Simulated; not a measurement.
# ThBa2Cu2S5, PBE +U: a self-consistent calculation at fixed positions

Program: an electronic-structure code (development build), plane waves with its own PAW datasets. The cell matches entry 1562707 of the Crystallography Open Database, at 1.031 times its volume per atom.

## Input

Lengths are in Å, energies in eV and positions fractional. Keys for the starting density, mixing and convergence are left out.

```yaml
crystal:
  lattice:
    - [0.0, 4.158462, 0.0]
    - [6.85092, -2.079231, 0.0]
    - [-2.723808, 2.079231, -8.502848]
  atoms:
    - { symbol: Th, position: [0.0, 0.0, 0.0] }
    - { symbol: Ba, position: [0.17549, 0.65858, 0.3076] }
    - { symbol: Ba, position: [0.82451, 0.34142, 0.6924] }
    - { symbol: Cu, position: [0.55513, 0.81054, 0.70028] }
    - { symbol: Cu, position: [0.44487, 0.18946, 0.29972] }
    - { symbol: S, position: [0.14893, 0.9839, 0.68604] }
    - { symbol: S, position: [0.85107, 0.0161, 0.31396] }
    - { symbol: S, position: [0.38445, 0.70392, 0.93502] }
    - { symbol: S, position: [0.61555, 0.29608, 0.06498] }
    - { symbol: S, position: [0.5, 0.5, 0.5] }
kpoints:
  mp_grid: { grid: [5, 3, 2], shift: [0.0, 0.5, 0.5] }
magnetization:
  spin_polarized: false
scf:
  occupations: { method: fermi_dirac, width: 0.0112 }
hamiltonian:
  pseudopotentials: { kind: paw }
  xc: pbe
  hubbard:
    projectors: all-electron-ortho-atomic
    sites: [{ species: Cu, l: d, u_eff: 6.1 }]
    double_counting: amf
basis:
  ecutwfc: 420
```

## Result

- Free energy: -42909.2364 eV per cell, -4290.9236 eV per atom (its zero depends on the PAW datasets)
- Energy extrapolated to zero smearing: -42909.2364 eV per cell
- Valence electrons: 100
- k-points at the start of the run: 15
- Spin: not polarised

Electrons near each atom are the smooth valence density's integral over a sphere (radii in Å: Th 1.40, Ba 1.40, Cu 1.40, S 1.32). The spheres may overlap, only waves up to 11 Å⁻¹ are summed, and the values aren't ionic charges.

| Atom | Electrons |
|---|---|
| Th 1 | 8.55 |
| Ba 2 | 7.35 |
| Ba 3 | 7.35 |
| Cu 4 | 18.58 |
| Cu 5 | 18.58 |
| S 6 | 5.40 |
| S 7 | 5.40 |
| S 8 | 5.39 |
| S 9 | 5.39 |
| S 10 | 5.47 |

Eigenvalues of the Hubbard occupation matrices (for one spin):

- Cu 4 3d: 0.96 0.97 0.98 0.99 0.99
- Cu 5 3d: 0.96 0.97 0.98 0.99 0.99

Long-wave Fourier components of the smooth valence density, as the integral over the cell of the density times exp(-iG·r), in electrons:

| h k l | d, Å | Re | Im |
|---|---|---|---|
| 0 0 1 | 8.503 | -6.86 | 0.00 |
| 0 1 0 | 6.524 | 16.2 | 0.00 |
| 0 1 -1 | 6.163 | 30.6 | 0.00 |
| 0 1 1 | 4.549 | -20.0 | 0.00 |
| 0 0 2 | 4.251 | -24.4 | 0.00 |
| 0 1 -2 | 4.195 | -17.0 | 0.00 |
| 1 0 0 | 3.940 | -24.8 | 0.00 |
| 1 -1 1 | 3.940 | -24.8 | 0.00 |
| 1 0 1 | 3.782 | -0.80 | 0.00 |
| 1 -1 0 | 3.782 | -0.80 | 0.00 |
| 0 2 -1 | 3.414 | 29.2 | 0.00 |
| 1 0 -1 | 3.399 | 20.0 | 0.00 |
| 1 -1 2 | 3.399 | 20.0 | 0.00 |
| 0 2 0 | 3.262 | -16.5 | 0.00 |

This state isn't known to be the ground state.
